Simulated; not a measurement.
# Si2Hf2S2, a composed functional: a self-consistent calculation at fixed positions

Program: an electronic-structure code (development build), plane waves with its own PAW datasets. The cell is a known structure type with other elements put in, at an estimated volume. It was generated, and needn't be a real material.

## Input

Lengths are in Å, energies in eV and positions fractional. Keys for the starting density, mixing and convergence are left out.

```yaml
crystal:
  lattice:
    - [3.554665, 0.0, 0.0]
    - [0.0, 3.554665, 0.0]
    - [0.0, 0.0, 7.818294]
  atoms:
    - { symbol: Si, position: [0.0, 0.0, 0.0] }
    - { symbol: Si, position: [0.5, 0.5, 0.0] }
    - { symbol: Hf, position: [0.0, 0.5, 0.275] }
    - { symbol: Hf, position: [0.5, 0.0, 0.725] }
    - { symbol: S, position: [0.0, 0.5, 0.617] }
    - { symbol: S, position: [0.5, 0.0, 0.383] }
kpoints:
  mp_grid: { grid: [3, 3, 1], shift: [0, 0, 0] }
magnetization:
  spin_polarized: false
scf:
  occupations: { method: fermi_dirac }
hamiltonian:
  pseudopotentials: { kind: paw }
  xc:
    exchange: pbe
    correlation: pbe
    exx: { coeff: 0.195, omega: 0.168 }
basis:
  ecutwfc: 420
```

## Result

The hybrid ran on the mesh above. Its free energy and density were then corrected to a 5×5×3 mesh, by adding the change that a PBE run showed between the two meshes.

- Free energy: -34527.5942 eV per cell, -5754.5990 eV per atom (its zero depends on the PAW datasets)
- Valence electrons: 72
- k-points at the start of the run: 3
- Spin: not polarised

Electrons near each atom are the smooth valence density's integral over a sphere (radii in Å: Si 1.40, Hf 1.40, S 1.32). The spheres may overlap, only waves up to 11 Å⁻¹ are summed, and the values aren't ionic charges.

| Atom | Electrons |
|---|---|
| Si 1 | 3.66 |
| Si 2 | 3.66 |
| Hf 3 | 24.02 |
| Hf 4 | 24.02 |
| S 5 | 5.56 |
| S 6 | 5.56 |

Long-wave Fourier components of the smooth valence density, as its integral over the cell times exp(-iG·r), in electrons:

| h k l | d, Å | Re | Im |
|---|---|---|---|
| 0 0 1 | 7.818 | -8.72 | 0.00 |
| 0 0 2 | 3.909 | -33.6 | 0.00 |
| 0 1 1 | 3.236 | 0.00 | 32.0 |
| 0 1 -1 | 3.236 | 0.00 | -32.0 |
| 1 0 1 | 3.236 | 0.00 | -32.0 |
| 1 0 -1 | 3.236 | 0.00 | 32.0 |
| 0 1 2 | 2.630 | 0.00 | -5.61 |
| 0 1 -2 | 2.630 | 0.00 | 5.61 |
| 1 0 2 | 2.630 | 0.00 | 5.61 |
| 1 0 -2 | 2.630 | 0.00 | -5.61 |
| 0 0 3 | 2.606 | 17.6 | 0.00 |
| 1 1 0 | 2.514 | -32.9 | 0.00 |
| 1 -1 0 | 2.514 | -32.9 | 0.00 |
| 1 1 1 | 2.393 | 7.83 | 0.00 |

This state isn't known to be the ground state.
